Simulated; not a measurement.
# Sr4H8, r2SCAN: a self-consistent calculation at fixed positions

Program: an electronic-structure code (development build), plane waves with its own PAW datasets. The cell is a known structure type with other elements put in, then strained and with its atoms displaced. It was generated, and needn't be a real material.

## Input

Lengths are in Å, energies in eV and positions fractional. Keys for the starting density, mixing and convergence are left out.

```yaml
crystal:
  lattice:
    - [6.049689, -0.054371, -0.013199]
    - [-0.032809, 3.792407, -0.050531]
    - [-0.015109, -0.09586, 7.028049]
  atoms:
    - { symbol: Sr, position: [0.245674, 0.280198, 0.383648] }
    - { symbol: Sr, position: [0.232374, 0.721524, 0.897358] }
    - { symbol: Sr, position: [0.75514, 0.23974, 0.113041] }
    - { symbol: Sr, position: [0.709392, 0.735838, 0.609066] }
    - { symbol: H, position: [0.12406, 0.319319, 0.083566] }
    - { symbol: H, position: [0.332548, 0.736207, 0.52266] }
    - { symbol: H, position: [0.617327, 0.230632, 0.42248] }
    - { symbol: H, position: [0.833201, 0.744767, 0.895028] }
    - { symbol: H, position: [0.007893, 0.223075, 0.655574] }
    - { symbol: H, position: [0.448122, 0.764311, 0.202774] }
    - { symbol: H, position: [0.546175, 0.259501, 0.80728] }
    - { symbol: H, position: [0.959808, 0.82859, 0.348478] }
kpoints:
  mp_grid: { grid: [3, 5, 3], shift: [0.5, 0.5, 0.5] }
magnetization:
  spin_polarized: false
scf:
  occupations: { method: fermi_dirac, width: 0.0288 }
  lower_state_search: "off"
hamiltonian:
  pseudopotentials: { kind: paw }
  xc: r2scan
basis:
  ecutwfc: 500
```

## Result

- Free energy: -14354.5645 eV per cell, -1196.2137 eV per atom (its zero depends on the PAW datasets)
- Energy extrapolated to zero smearing: -14354.5645 eV per cell
- Valence electrons: 48
- k-points at the start of the run: 23
- Spin: not polarised

Electrons near each atom are the smooth valence density's integral over a sphere (radii in Å: Sr 1.40, H 0.66). The spheres may overlap, only waves up to 11 Å⁻¹ are summed, and the values aren't ionic charges.

| Atom | Electrons |
|---|---|
| Sr 1 | 8.18 |
| Sr 2 | 8.05 |
| Sr 3 | 8.07 |
| Sr 4 | 8.12 |
| H 5 | 0.73 |
| H 6 | 0.72 |
| H 7 | 0.71 |
| H 8 | 0.70 |
| H 9 | 0.64 |
| H 10 | 0.65 |
| H 11 | 0.65 |
| H 12 | 0.65 |

Long-wave Fourier components of the smooth valence density, as the integral over the cell of the density times exp(-iG·r), in electrons:

| h k l | d, Å | Re | Im |
|---|---|---|---|
| 0 0 1 | 7.026 | -0.53 | -0.95 |
| 1 0 0 | 6.049 | -0.60 | -0.06 |
| 1 0 -1 | 4.595 | 3.48 | 0.61 |
| 1 0 1 | 4.574 | 1.42 | -0.61 |
| 0 1 0 | 3.791 | -2.05 | -0.03 |
| 0 0 2 | 3.513 | 4.13 | 0.62 |
| 0 1 -1 | 3.375 | 11.8 | 0.48 |
| 0 1 1 | 3.299 | -11.7 | -0.82 |
| 1 -1 0 | 3.238 | -0.22 | 3.22 |
| 1 1 0 | 3.187 | 0.63 | 1.09 |
| 1 0 -2 | 3.044 | -15.7 | -1.74 |
| 1 0 2 | 3.032 | 16.0 | 0.37 |
| 2 0 0 | 3.025 | -16.0 | -3.17 |
| 1 -1 1 | 2.964 | -11.6 | -0.14 |

This state isn't known to be the ground state.
